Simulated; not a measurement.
# Ni, PBE0: a self-consistent calculation at fixed positions

Program: an electronic-structure code (development build), plane waves with its own PAW datasets. The cell is a known structure type with other elements put in, at an estimated volume. It was generated, and needn't be a real material.

## Input

Lengths are in Å, energies in eV and positions fractional. Keys for the starting density, mixing and convergence are left out.

```yaml
crystal:
  lattice:
    - [0.0, 1.858154, 1.858154]
    - [1.858154, 0.0, 1.858154]
    - [1.858154, 1.858154, 0.0]
  atoms:
    - { symbol: Ni, position: [0.0, 0.0, 0.0], spin: 2.0 }
kpoints:
  mp_grid: { grid: [8, 8, 8], shift: [0, 0, 0] }
magnetization:
  spin_polarized: true
scf:
  occupations: { method: fermi_dirac, width: 0.0156 }
hamiltonian:
  pseudopotentials: { kind: paw }
  xc: pbe0
basis:
  ecutwfc: 420
```

## Result

- Free energy: -5837.8577 eV per cell, -5837.8577 eV per atom (its zero depends on the PAW datasets)
- Energy extrapolated to zero smearing: -5837.8577 eV per cell
- Valence electrons: 18
- k-points at the start of the run: 29
- Spin: collinear
- Total spin moment of the cell: about 0.9 μB

Electrons near each atom are the smooth valence density's integral over a sphere (radii in Å: Ni 1.38). The spheres may overlap, only waves up to 11 Å⁻¹ are summed, and the values aren't ionic charges. The spin moments are the program's own, from other spheres that don't overlap.

| Atom | Electrons | Spin moment, μB |
|---|---|---|
| Ni 1 | 17.50 | 0.93 |

Long-wave Fourier components of the smooth valence density, as its integral over the cell times exp(-iG·r), in electrons:

| h k l | d, Å | Re | Im |
|---|---|---|---|
| 0 0 1 | 2.146 | 11.1 | 0.00 |
| 0 1 0 | 2.146 | 11.1 | 0.00 |
| 1 0 0 | 2.146 | 11.1 | 0.00 |
| 1 1 1 | 2.146 | 11.1 | 0.00 |
| 0 1 1 | 1.858 | 9.98 | 0.00 |
| 1 0 1 | 1.858 | 9.78 | 0.00 |
| 1 1 0 | 1.858 | 9.79 | 0.00 |
| 0 1 -1 | 1.314 | 6.46 | 0.00 |
| 1 0 -1 | 1.314 | 6.66 | 0.00 |
| 1 1 2 | 1.314 | 6.66 | 0.00 |
| 1 2 1 | 1.314 | 6.66 | 0.00 |
| 1 -1 0 | 1.314 | 6.66 | 0.00 |
| 2 1 1 | 1.314 | 6.46 | 0.00 |
| 0 1 2 | 1.121 | 5.06 | 0.00 |

This state isn't known to be the ground state.
